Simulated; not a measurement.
# AuBC4N4, a composed functional: a self-consistent calculation at fixed positions

Program: an electronic-structure code (development build), plane waves with its own PAW datasets. The cell is a slab in vacuum. It was generated, and needn't be a real material.

## Input

Lengths are in Å, energies in eV and positions fractional. Keys for the starting density, mixing and convergence are left out.

```yaml
crystal:
  lattice:
    - [5.710867, 0.0, 0.0]
    - [-0.004345, -5.633614, 0.0]
    - [0.0, 0.0, 12.899834]
  atoms:
    - { symbol: Au, position: [0.485565, 0.513275, 0.263276] }
    - { symbol: B, position: [0.986511, 0.998626, 0.034544] }
    - { symbol: C, position: [0.832173, 0.166388, 0.104515] }
    - { symbol: C, position: [0.158933, 0.851276, 0.113585] }
    - { symbol: C, position: [0.168728, 0.179768, 0.401105] }
    - { symbol: C, position: [0.827859, 0.835889, 0.407289] }
    - { symbol: "N", position: [0.702192, 0.281031, 0.162603] }
    - { symbol: "N", position: [0.293728, 0.710129, 0.169963] }
    - { symbol: "N", position: [0.297325, 0.297442, 0.349111] }
    - { symbol: "N", position: [0.73099, 0.703889, 0.346988] }
kpoints:
  mp_grid: { grid: [3, 3, 1], shift: [0.0, 0.0, 0.0] }
magnetization:
  spin_polarized: false
scf:
  occupations: { method: fermi_dirac }
  lower_state_search: "off"
hamiltonian:
  pseudopotentials: { kind: paw }
  xc: { exchange: r2scan, correlation: pbe }
basis:
  ecutwfc: 500
```

## Result

- Free energy: -15849.0603 eV per cell, -1584.9060 eV per atom (its zero depends on the PAW datasets)
- Energy extrapolated to zero smearing: -15848.9303 eV per cell
- Valence electrons: 58
- k-points at the start of the run: 5
- Spin: not polarised

Electrons near each atom are the smooth valence density's integral over a sphere (radii in Å: Au 1.40, B 1.15, C 1.06, N 1.02). The spheres may overlap, only waves up to 11 Å⁻¹ are summed, and the values aren't ionic charges.

| Atom | Electrons |
|---|---|
| Au 1 | 18.08 |
| B 2 | 2.81 |
| C 3 | 4.45 |
| C 4 | 4.10 |
| C 5 | 4.25 |
| C 6 | 4.19 |
| N 7 | 5.11 |
| N 8 | 5.03 |
| N 9 | 5.36 |
| N 10 | 5.27 |

Long-wave Fourier components of the smooth valence density, as its integral over the cell times exp(-iG·r), in electrons:

| h k l | d, Å | Re | Im |
|---|---|---|---|
| 0 0 1 | 12.900 | -0.14 | -44.6 |
| 0 0 2 | 6.450 | -18.1 | 2.34 |
| 1 0 0 | 5.711 | -11.6 | -1.01 |
| 0 1 0 | 5.634 | -11.6 | 0.99 |
| 1 0 1 | 5.222 | 1.67 | 15.4 |
| 1 0 -1 | 5.222 | 4.64 | -14.5 |
| 0 1 1 | 5.163 | 5.26 | 14.5 |
| 0 1 -1 | 5.163 | 2.83 | -15.4 |
| 0 0 3 | 4.300 | 3.43 | -0.16 |
| 1 0 2 | 4.276 | 19.8 | -0.91 |
| 1 0 -2 | 4.276 | 18.9 | 5.16 |
| 0 1 2 | 4.243 | 18.9 | -6.08 |
| 0 1 -2 | 4.243 | 19.7 | 2.64 |
| 1 -1 0 | 4.012 | 20.0 | 2.13 |

This state isn't known to be the ground state.
